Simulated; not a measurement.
# Fe4Be2S2, RPBE: a self-consistent calculation at fixed positions

Program: an electronic-structure code (development build), plane waves with its own PAW datasets. The cell is a known structure type with other elements put in, at an estimated volume. It was generated, and needn't be a real material.

## Input

Lengths are in Å, energies in eV and positions fractional. Keys for the starting density, mixing and convergence are left out.

```yaml
crystal:
  lattice:
    - [1.587358, 2.749383, 0.0]
    - [-1.587358, 2.749383, 0.0]
    - [0.0, 0.0, 11.07689]
  atoms:
    - { symbol: Fe, position: [0.33333, 0.33334, 0.099], spin: 4, spin_axis: [0.22361, 0.3873, 0.89443] }
    - { symbol: Fe, position: [0.66666, 0.66667, 0.599], spin: 4, spin_axis: [0.22361, 0.3873, -0.89443] }
    - { symbol: Fe, position: [0.33333, 0.33334, 0.401], spin: 4, spin_axis: [0.22361, 0.3873, 0.89443] }
    - { symbol: Fe, position: [0.66667, 0.66667, 0.901], spin: 4, spin_axis: [0.22361, 0.3873, -0.89443] }
    - { symbol: Be, position: [0.0, 0.0, 0.0] }
    - { symbol: Be, position: [0.0, 0.0, 0.5] }
    - { symbol: S, position: [0.66667, 0.66666, 0.25] }
    - { symbol: S, position: [0.33334, 0.33333, 0.75] }
kpoints:
  mp_grid: { grid: [7, 7, 2], shift: [0.0, 0.0, 0.0] }
magnetization:
  noncollinear: true
  spin_orbit: false
scf:
  occupations: { method: fermi_dirac, width: 0.0103 }
hamiltonian:
  pseudopotentials: { kind: paw }
  xc: rpbe
basis:
  ecutwfc: 420
```

## Result

- Free energy: -19937.9920 eV per cell, -2492.2490 eV per atom (its zero depends on the PAW datasets)
- Energy extrapolated to zero smearing: -19937.9909 eV per cell
- Valence electrons: 80
- k-points at the start of the run: 16
- Spin: spinor wavefunctions
- Total spin moment of the cell: about (4.9, 8.5, 0.0) μB

Electrons near each atom are the smooth valence density's integral over a sphere (radii in Å: Fe 1.40, Be 1.31, S 1.32). The spheres may overlap, only waves up to 11 Å⁻¹ are summed, and the values aren't ionic charges. The spin moments are the program's own, under a smooth weight round each atom that overlaps its neighbours', so an atom can show some of a neighbour's spin and they needn't add up to the total.

| Atom | Electrons | Spin moment (x, y, z), μB |
|---|---|---|
| Fe 1 | 15.72 | 1.17, 2.02, 0.00 |
| Fe 2 | 15.72 | 1.17, 2.02, 0.00 |
| Fe 3 | 15.72 | 1.17, 2.02, 0.00 |
| Fe 4 | 15.72 | 1.17, 2.02, 0.00 |
| Be 5 | 2.81 | 0.05, 0.09, 0.00 |
| Be 6 | 2.81 | 0.05, 0.09, 0.00 |
| S 7 | 5.43 | 0.09, 0.15, 0.00 |
| S 8 | 5.43 | 0.09, 0.15, 0.00 |

Long-wave Fourier components of the smooth valence density, as its integral over the cell times exp(-iG·r), in electrons:

| h k l | d, Å | Re | Im |
|---|---|---|---|
| 0 0 2 | 5.538 | 12.0 | 0.00 |
| 0 0 4 | 2.769 | -28.7 | 0.00 |
| 0 1 0 | 2.749 | -22.8 | 0.00 |
| 1 1 0 | 2.749 | -22.8 | 0.00 |
| 1 0 0 | 2.749 | -22.8 | 0.00 |
| 0 1 1 | 2.668 | -17.8 | 0.00 |
| 0 1 -1 | 2.668 | 17.8 | 0.00 |
| 1 1 1 | 2.668 | 17.8 | 0.00 |
| 1 1 -1 | 2.668 | -17.8 | 0.00 |
| 1 0 1 | 2.668 | -17.8 | 0.00 |
| 1 0 -1 | 2.668 | 17.8 | 0.00 |
| 0 1 2 | 2.463 | -4.15 | 0.00 |
| 0 1 -2 | 2.463 | -4.15 | 0.00 |
| 1 0 2 | 2.463 | -4.15 | 0.00 |

This state isn't known to be the ground state.
